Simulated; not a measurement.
# Mg2Ge2O6, r2SCAN: a self-consistent calculation at fixed positions

Program: an electronic-structure code (development build), plane waves with its own PAW datasets. The cell is strained, with displaced atoms. It was generated, and needn't be a real material.

## Input

Lengths are in Å, energies in eV and positions fractional. Keys for the starting density, mixing and convergence are left out.

```yaml
crystal:
  lattice:
    - [2.688214, 4.443044, -0.049141]
    - [-2.285007, 4.210253, 0.028834]
    - [-2.491754, 1.314939, 4.694566]
  atoms:
    - { symbol: Mg, position: [0.364422, 0.263869, 0.105799] }
    - { symbol: Mg, position: [0.606304, 0.726556, 0.920272] }
    - { symbol: Ge, position: [0.154218, 0.701976, 0.448428] }
    - { symbol: Ge, position: [0.855489, 0.295084, 0.555864] }
    - { symbol: O, position: [0.5975, 0.238573, 0.72974] }
    - { symbol: O, position: [0.205378, 0.7873, 0.737959] }
    - { symbol: O, position: [0.935499, 0.499439, 0.719289] }
    - { symbol: O, position: [0.397556, 0.799083, 0.283892] }
    - { symbol: O, position: [0.785856, 0.180523, 0.282698] }
    - { symbol: O, position: [0.982838, 0.537285, 0.261822] }
kpoints:
  mp_grid: { grid: [4, 5, 4], shift: [0.5, 0.0, 0.5] }
magnetization:
  spin_polarized: false
scf:
  occupations: { method: fermi_dirac }
  lower_state_search: "off"
hamiltonian:
  pseudopotentials: { kind: paw }
  xc: r2scan
basis:
  ecutwfc: 500
```

## Result

- Free energy: -15875.7156 eV per cell, -1587.5716 eV per atom (its zero depends on the PAW datasets)
- Energy extrapolated to zero smearing: -15875.7156 eV per cell
- Valence electrons: 84
- k-points at the start of the run: 40
- Spin: not polarised

Electrons near each atom are the smooth valence density's integral over a sphere (radii in Å: Mg 1.40, Ge 1.40, O 0.95). The spheres may overlap, only waves up to 11 Å⁻¹ are summed, and the values aren't ionic charges.

| Atom | Electrons |
|---|---|
| Mg 1 | 9.44 |
| Mg 2 | 9.28 |
| Ge 3 | 14.65 |
| Ge 4 | 15.05 |
| O 5 | 5.87 |
| O 6 | 5.89 |
| O 7 | 5.84 |
| O 8 | 5.92 |
| O 9 | 5.89 |
| O 10 | 5.80 |

Long-wave Fourier components of the smooth valence density, as the integral over the cell of the density times exp(-iG·r), in electrons:

| h k l | d, Å | Re | Im |
|---|---|---|---|
| 0 0 1 | 4.657 | -12.6 | -0.73 |
| 1 0 0 | 4.231 | 5.72 | 1.21 |
| 1 1 0 | 4.124 | 8.51 | -2.01 |
| 0 1 1 | 3.990 | 4.58 | -1.68 |
| 1 0 -1 | 3.823 | -12.2 | -1.01 |
| 1 1 1 | 3.666 | -13.6 | 2.34 |
| 0 1 0 | 3.520 | -12.3 | 1.13 |
| 1 1 -1 | 2.718 | -23.4 | -3.37 |
| 1 0 1 | 2.716 | -26.3 | -0.41 |
| 0 1 2 | 2.701 | -24.5 | 2.89 |
| 2 1 0 | 2.594 | 17.4 | -0.21 |
| 1 -1 -1 | 2.478 | 22.9 | 0.90 |
| 1 0 -2 | 2.403 | 0.65 | 0.58 |
| 1 2 1 | 2.392 | 18.8 | -1.21 |

This state isn't known to be the ground state.
